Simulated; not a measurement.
# ZnF6Co, r2SCAN +U: a self-consistent calculation at fixed positions

Program: an electronic-structure code (development build), plane waves with its own PAW datasets. The cell is a known structure type with other elements put in, at an estimated volume. It was generated, and needn't be a real material.

## Input

Lengths are in Å, energies in eV and positions fractional. Keys for the starting density, mixing and convergence are left out.

```yaml
crystal:
  lattice:
    - [4.90594787, 0.0, 0.0]
    - [-2.45297394, 4.24867684, 0.0]
    - [-2.45297394, 1.41622528, 4.32687528]
  atoms:
    - { symbol: Zn, position: [0.5, 0.5, 0.5] }
    - { symbol: F, position: [0.421, 0.981, 0.249] }
    - { symbol: F, position: [0.019, 0.191, 0.249] }
    - { symbol: F, position: [0.809, 0.579, 0.249] }
    - { symbol: F, position: [0.579, 0.019, 0.751] }
    - { symbol: F, position: [0.981, 0.809, 0.751] }
    - { symbol: F, position: [0.191, 0.421, 0.751] }
    - { symbol: Co, position: [0.0, 0.0, 0.0] }
kpoints:
  mp_grid: { grid: [5, 5, 4], shift: [0.0, 0.0, 0.5] }
magnetization:
  spin_polarized: true
scf:
  occupations: { method: gaussian, width: 0.0275 }
hamiltonian:
  pseudopotentials: { kind: paw }
  xc: r2scan
  hubbard:
    projectors: all-electron-ortho-atomic
    sites: [{ species: Co, l: d, u_eff: 4.0 }]
basis:
  ecutwfc: 500
```

## Result

- Free energy: -13311.7721 eV per cell, -1663.9715 eV per atom (its zero depends on the PAW datasets)
- Energy extrapolated to zero smearing: -13311.7721 eV per cell
- Valence electrons: 71
- k-points at the start of the run: 50
- Spin: collinear
- Total spin moment of the cell: about -1.0 μB

Electrons near each atom are the smooth valence density's integral over a sphere (radii in Å: Zn 1.40, F 0.96, Co 1.39). The spheres may overlap, only waves up to 11 Å⁻¹ are summed, and the values aren't ionic charges. The spin moments are the program's own, from other spheres that don't overlap.

| Atom | Electrons | Spin moment, μB |
|---|---|---|
| Zn 1 | 10.69 | 0.00 |
| F 2 | 6.67 | 0.08 |
| F 3 | 6.67 | 0.08 |
| F 4 | 6.67 | 0.08 |
| F 5 | 6.67 | 0.08 |
| F 6 | 6.67 | 0.08 |
| F 7 | 6.67 | 0.08 |
| Co 8 | 17.59 | -1.36 |

Eigenvalues of the Hubbard occupation matrices (spin up; spin down):

- Co 8 3d: 0.12 0.28 0.28 1.00 1.00; 0.58 0.58 1.00 1.00 1.00

Long-wave Fourier components of the smooth valence density, as its integral over the cell times exp(-iG·r), in electrons:

| h k l | d, Å | Re | Im |
|---|---|---|---|
| 0 0 1 | 4.327 | 4.70 | 0.00 |
| 0 1 0 | 4.038 | 10.2 | 0.00 |
| 1 0 0 | 4.038 | 10.2 | 0.00 |
| 1 -1 -1 | 4.038 | 10.2 | 0.00 |
| 0 1 1 | 3.555 | 18.1 | 0.00 |
| 1 0 -1 | 3.555 | 18.1 | 0.00 |
| 1 -1 0 | 3.555 | 18.1 | 0.00 |
| 0 1 -1 | 2.579 | 22.3 | 0.00 |
| 1 0 1 | 2.579 | 22.3 | 0.00 |
| 1 -1 -2 | 2.579 | 22.3 | 0.00 |
| 1 -2 -1 | 2.453 | 5.62 | 0.00 |
| 2 -1 -1 | 2.453 | 5.62 | 0.00 |
| 1 1 0 | 2.453 | 5.62 | 0.00 |
| 0 1 2 | 2.215 | -1.08 | 0.00 |

This state isn't known to be the ground state.
